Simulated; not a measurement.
# Ca2Au4O7, a composed functional: a self-consistent calculation at fixed positions

Program: an electronic-structure code (development build), plane waves with its own PAW datasets. The cell is a crystal's, with a point defect. It was generated, and needn't be a real material.

## Input

Lengths are in Å, energies in eV and positions fractional. Keys for the starting density, mixing and convergence are left out.

```yaml
crystal:
  lattice:
    - [0.051933, 6.167482, -0.103806]
    - [6.028954, 0.051933, 0.080018]
    - [2.973328, 3.196776, -5.193745]
  atoms:
    - { symbol: Ca, position: [0.383414, 0.144614, 0.719203] }
    - { symbol: Ca, position: [0.629269, 0.86307, 0.268528] }
    - { symbol: Au, position: [0.498257, 0.499932, 0.98791] }
    - { symbol: Au, position: [0.002668, 0.515793, 0.492473] }
    - { symbol: Au, position: [0.077965, 0.513252, 0.945093] }
    - { symbol: Au, position: [0.058377, 0.032551, 0.46845] }
    - { symbol: O, position: [0.369016, 0.494427, 0.351683] }
    - { symbol: O, position: [0.765041, 0.21015, 0.315387] }
    - { symbol: O, position: [0.6855, 0.883969, 0.825348] }
    - { symbol: O, position: [0.629461, 0.499362, 0.722462] }
    - { symbol: O, position: [0.016935, 0.680656, 0.14484] }
    - { symbol: O, position: [0.228873, 0.822488, 0.656244] }
    - { symbol: O, position: [0.338611, 0.138295, 0.179203] }
kpoints:
  mp_grid: { grid: [4, 4, 4], shift: [0.5, 0.0, 0.0] }
magnetization:
  spin_polarized: false
scf:
  occupations: { method: fermi_dirac }
  lower_state_search: "off"
hamiltonian:
  pseudopotentials: { kind: paw }
  xc: { exchange: { slater: 0.73, pbe: 0.27 }, correlation: lyp }
basis:
  ecutwfc: 420
```

## Result

- Free energy: -58841.2701 eV per cell, -4526.2515 eV per atom (its zero depends on the PAW datasets)
- Energy extrapolated to zero smearing: -58841.2179 eV per cell
- Valence electrons: 138
- k-points at the start of the run: 32
- Spin: not polarised

Electrons near each atom are the smooth valence density's integral over a sphere (radii in Å: Ca 1.40, Au 1.40, O 0.95). The spheres may overlap, only waves up to 11 Å⁻¹ are summed, and the values aren't ionic charges.

| Atom | Electrons |
|---|---|
| Ca 1 | 8.38 |
| Ca 2 | 8.40 |
| Au 3 | 19.18 |
| Au 4 | 18.00 |
| Au 5 | 18.36 |
| Au 6 | 18.48 |
| O 7 | 5.59 |
| O 8 | 5.44 |
| O 9 | 5.50 |
| O 10 | 6.14 |
| O 11 | 5.62 |
| O 12 | 5.73 |
| O 13 | 5.91 |

Long-wave Fourier components of the smooth valence density, as its integral over the cell times exp(-iG·r), in electrons:

| h k l | d, Å | Re | Im |
|---|---|---|---|
| 1 0 1 | 5.378 | -22.6 | -3.20 |
| 0 1 0 | 5.270 | -23.9 | 3.28 |
| 1 0 0 | 5.220 | 11.7 | -13.2 |
| 0 0 1 | 5.178 | -4.40 | -1.31 |
| 0 1 1 | 5.150 | -28.4 | -1.30 |
| 1 1 1 | 4.348 | -0.80 | 13.3 |
| 1 -1 0 | 4.272 | 0.58 | -3.23 |
| 1 -1 1 | 3.366 | 11.3 | 3.55 |
| 1 1 2 | 3.338 | 4.08 | 1.99 |
| 1 1 0 | 3.322 | -7.08 | 7.60 |
| 1 -1 -1 | 3.229 | -4.93 | 6.91 |
| 2 0 1 | 3.082 | 8.06 | -5.36 |
| 1 0 2 | 3.057 | 23.6 | -7.58 |
| 0 1 -1 | 3.031 | -17.8 | 9.69 |

This state isn't known to be the ground state.
